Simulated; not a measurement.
# S8GeMo6, PBE: a self-consistent calculation at fixed positions

Program: an electronic-structure code (development build), plane waves with its own PAW datasets. The cell is a known structure type with other elements put in, at an estimated volume. It was generated, and needn't be a real material.

## Input

Lengths are in Å, energies in eV and positions fractional. Keys for the starting density, mixing and convergence are left out.

```yaml
crystal:
  lattice:
    - [4.568844, 2.637819, 3.788991]
    - [-4.568844, 2.637819, 3.788991]
    - [0.0, -5.275649, 3.788991]
  atoms:
    - { symbol: S, position: [0.243, 0.243, 0.243] }
    - { symbol: S, position: [0.757, 0.757, 0.757] }
    - { symbol: S, position: [0.3827, 0.1233, 0.7435] }
    - { symbol: S, position: [0.7435, 0.3827, 0.1233] }
    - { symbol: S, position: [0.1233, 0.7435, 0.3827] }
    - { symbol: S, position: [0.6173, 0.8767, 0.2565] }
    - { symbol: S, position: [0.2565, 0.6173, 0.8767] }
    - { symbol: S, position: [0.8767, 0.2565, 0.6173] }
    - { symbol: Ge, position: [0.0, 0.0, 0.0] }
    - { symbol: Mo, position: [0.228, 0.4144, 0.5627] }
    - { symbol: Mo, position: [0.5627, 0.228, 0.4144] }
    - { symbol: Mo, position: [0.4144, 0.5627, 0.228] }
    - { symbol: Mo, position: [0.772, 0.5856, 0.4373] }
    - { symbol: Mo, position: [0.4373, 0.772, 0.5856] }
    - { symbol: Mo, position: [0.5856, 0.4373, 0.772] }
kpoints:
  mp_grid: { grid: [3, 3, 3], shift: [0.5, 0.5, 0.5] }
magnetization:
  spin_polarized: false
scf:
  occupations: { method: fermi_dirac }
  lower_state_search: "off"
hamiltonian:
  pseudopotentials: { kind: paw }
  xc: pbe
basis:
  ecutwfc: 420
```

## Result

- Free energy: -41256.8218 eV per cell, -2750.4548 eV per atom (its zero depends on the PAW datasets)
- Energy extrapolated to zero smearing: -41256.6793 eV per cell
- Valence electrons: 146
- k-points at the start of the run: 6
- Spin: not polarised

Electrons near each atom are the smooth valence density's integral over a sphere (radii in Å: S 1.32, Ge 1.40, Mo 1.40). The spheres may overlap, only waves up to 11 Å⁻¹ are summed, and the values aren't ionic charges.

| Atom | Electrons |
|---|---|
| S 1 | 5.59 |
| S 2 | 5.59 |
| S 3 | 5.52 |
| S 4 | 5.52 |
| S 5 | 5.52 |
| S 6 | 5.52 |
| S 7 | 5.52 |
| S 8 | 5.52 |
| Ge 9 | 12.26 |
| Mo 10 | 13.04 |
| Mo 11 | 13.04 |
| Mo 12 | 13.04 |
| Mo 13 | 13.04 |
| Mo 14 | 13.04 |
| Mo 15 | 13.04 |

Long-wave Fourier components of the smooth valence density, as its integral over the cell times exp(-iG·r), in electrons:

| h k l | d, Å | Re | Im |
|---|---|---|---|
| 1 0 0 | 6.495 | -27.6 | 0.00 |
| 0 0 1 | 6.495 | -27.6 | 0.00 |
| 0 1 0 | 6.495 | -27.6 | 0.00 |
| 1 1 0 | 4.616 | 19.4 | 0.00 |
| 1 0 1 | 4.616 | 19.4 | 0.00 |
| 0 1 1 | 4.616 | 19.4 | 0.00 |
| 1 -1 0 | 4.569 | 18.2 | 0.00 |
| 0 1 -1 | 4.569 | 18.2 | 0.00 |
| 1 0 -1 | 4.569 | 18.2 | 0.00 |
| 1 1 1 | 3.789 | 25.2 | 0.00 |
| 1 1 -1 | 3.737 | 14.1 | 0.00 |
| 1 -1 1 | 3.737 | 14.1 | 0.00 |
| 1 -1 -1 | 3.737 | 14.1 | 0.00 |
| 2 0 0 | 3.247 | 2.52 | 0.00 |

This state isn't known to be the ground state.
